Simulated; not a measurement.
# Si3OSn, a composed functional: a self-consistent calculation at fixed positions

Program: an electronic-structure code (development build), plane waves with its own PAW datasets. The cell is a known structure type with other elements put in, at an estimated volume. It was generated, and needn't be a real material.

## Input

Lengths are in Å, energies in eV and positions fractional. Keys for the starting density, mixing and convergence are left out.

```yaml
crystal:
  lattice:
    - [4.428436, 0.0, 0.0]
    - [0.0, 4.428436, 0.0]
    - [0.0, 0.0, 4.428436]
  atoms:
    - { symbol: Si, position: [0.0, 0.5, 0.5] }
    - { symbol: Si, position: [0.5, 0.0, 0.5] }
    - { symbol: Si, position: [0.5, 0.5, 0.0] }
    - { symbol: O, position: [0.5, 0.5, 0.5] }
    - { symbol: Sn, position: [0.0, 0.0, 0.0] }
kpoints:
  mp_grid: { grid: [4, 4, 4], shift: [0.0, 0.0, 0.0] }
magnetization:
  spin_polarized: false
scf:
  occupations: { method: fermi_dirac }
  lower_state_search: "off"
hamiltonian:
  pseudopotentials: { kind: paw }
  xc: { exchange: pbe, correlation: pbe }
basis:
  ecutwfc: 420
```

## Result

- Free energy: -8495.5182 eV per cell, -1699.1036 eV per atom (its zero depends on the PAW datasets)
- Energy extrapolated to zero smearing: -8495.4810 eV per cell
- Valence electrons: 32
- k-points at the start of the run: 10
- Spin: not polarised

Electrons near each atom are the smooth valence density's integral over a sphere (radii in Å: Si 1.40, O 0.95, Sn 1.40). The spheres may overlap, only waves up to 11 Å⁻¹ are summed, and the values aren't ionic charges.

| Atom | Electrons |
|---|---|
| Si 1 | 2.97 |
| Si 2 | 2.97 |
| Si 3 | 2.97 |
| O 4 | 5.63 |
| Sn 5 | 12.12 |

Long-wave Fourier components of the smooth valence density, as its integral over the cell times exp(-iG·r), in electrons:

| h k l | d, Å | Re | Im |
|---|---|---|---|
| 0 0 1 | 4.428 | 3.28 | 0.00 |
| 0 1 0 | 4.428 | 3.28 | 0.00 |
| 1 0 0 | 4.428 | 3.28 | 0.00 |
| 0 1 1 | 3.131 | 11.7 | 0.00 |
| 0 1 -1 | 3.131 | 11.7 | 0.00 |
| 1 0 1 | 3.131 | 11.7 | 0.00 |
| 1 0 -1 | 3.131 | 11.7 | 0.00 |
| 1 1 0 | 3.131 | 11.7 | 0.00 |
| 1 -1 0 | 3.131 | 11.7 | 0.00 |
| 1 1 1 | 2.557 | 4.59 | 0.00 |
| 1 1 -1 | 2.557 | 4.59 | 0.00 |
| 1 -1 1 | 2.557 | 4.59 | 0.00 |
| 1 -1 -1 | 2.557 | 4.59 | 0.00 |
| 0 0 2 | 2.214 | 9.98 | 0.00 |

This state isn't known to be the ground state.
